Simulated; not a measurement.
# Cr4S8Cd2, a composed functional +U: a self-consistent calculation at fixed positions

Program: an electronic-structure code (development build), plane waves with its own PAW datasets. The cell is strained, with displaced atoms. It was generated, and needn't be a real material.

## Input

Lengths are in Å, energies in eV and positions fractional. Keys for the starting density, mixing and convergence are left out.

```yaml
crystal:
  lattice:
    - [0.002677, 5.274589, 5.338065]
    - [5.135207, -0.052873, 5.393615]
    - [5.100387, 5.295319, -0.018053]
  atoms:
    - { symbol: Cr, position: [0.633895, 0.623097, 0.642287] }
    - { symbol: Cr, position: [0.093715, 0.640913, 0.645017] }
    - { symbol: Cr, position: [0.650259, 0.615779, 0.116001] }
    - { symbol: Cr, position: [0.616613, 0.089379, 0.658561] }
    - { symbol: S, position: [0.37811, 0.394449, 0.377093] }
    - { symbol: S, position: [0.417112, 0.862929, 0.862895] }
    - { symbol: S, position: [0.376855, 0.434048, 0.812383] }
    - { symbol: S, position: [0.85016, 0.395175, 0.892813] }
    - { symbol: S, position: [0.859251, 0.371321, 0.403171] }
    - { symbol: S, position: [0.856425, 0.844204, 0.883238] }
    - { symbol: S, position: [0.384471, 0.868942, 0.387508] }
    - { symbol: S, position: [0.891924, 0.85096, 0.39728] }
    - { symbol: Cd, position: [0.980161, 0.983996, 0.007939] }
    - { symbol: Cd, position: [0.230323, 0.263058, 0.259244] }
kpoints:
  mp_grid: { grid: [3, 3, 3], shift: [0.0, 0.5, 0.5] }
magnetization:
  spin_polarized: false
scf:
  occupations: { method: methfessel_paxton, width: 0.0183 }
  lower_state_search: "off"
hamiltonian:
  pseudopotentials: { kind: paw }
  xc: { exchange: rpbe, correlation: lda }
  hubbard:
    projectors: all-electron-ortho-atomic
    sites: [{ species: Cr, l: d, u_eff: 3.85 }]
basis:
  ecutwfc: 420
```

## Result

- Free energy: -37632.7639 eV per cell, -2688.0546 eV per atom (its zero depends on the PAW datasets)
- Energy extrapolated to zero smearing: -37632.7639 eV per cell
- Valence electrons: 144
- k-points at the start of the run: 14
- Spin: not polarised

Electrons near each atom are the smooth valence density's integral over a sphere (radii in Å: Cr 1.40, S 1.32, Cd 1.40). The spheres may overlap, only waves up to 11 Å⁻¹ are summed, and the values aren't ionic charges.

| Atom | Electrons |
|---|---|
| Cr 1 | 13.13 |
| Cr 2 | 13.13 |
| Cr 3 | 13.11 |
| Cr 4 | 13.01 |
| S 5 | 5.34 |
| S 6 | 5.48 |
| S 7 | 5.38 |
| S 8 | 5.43 |
| S 9 | 5.48 |
| S 10 | 5.60 |
| S 11 | 5.31 |
| S 12 | 5.44 |
| Cd 13 | 18.86 |
| Cd 14 | 18.99 |

Eigenvalues of the Hubbard occupation matrices (for one spin):

- Cr 1 3d: 0.08 0.24 0.27 0.84 0.97
- Cr 2 3d: 0.12 0.19 0.51 0.59 0.96
- Cr 3 3d: 0.08 0.19 0.43 0.67 0.98
- Cr 4 3d: 0.08 0.22 0.23 0.88 0.97

Long-wave Fourier components of the smooth valence density, as its integral over the cell times exp(-iG·r), in electrons:

| h k l | d, Å | Re | Im |
|---|---|---|---|
| 0 1 0 | 6.133 | -2.80 | 7.71 |
| 0 0 1 | 6.078 | 1.05 | 5.12 |
| 1 1 1 | 6.053 | -0.45 | 0.11 |
| 1 0 0 | 6.049 | 3.15 | 7.26 |
| 1 1 0 | 5.374 | -6.14 | 2.12 |
| 1 0 1 | 5.311 | -3.89 | 0.68 |
| 0 1 1 | 5.116 | -6.36 | 3.52 |
| 0 1 -1 | 3.804 | 32.4 | 1.33 |
| 2 1 1 | 3.752 | 30.1 | 5.14 |
| 1 2 1 | 3.719 | 30.4 | -1.06 |
| 1 -1 0 | 3.696 | 30.3 | -0.05 |
| 1 0 -1 | 3.693 | 30.7 | 10.7 |
| 1 1 2 | 3.674 | 30.4 | -2.76 |
| 1 2 0 | 3.243 | 20.1 | 31.0 |

This state isn't known to be the ground state.
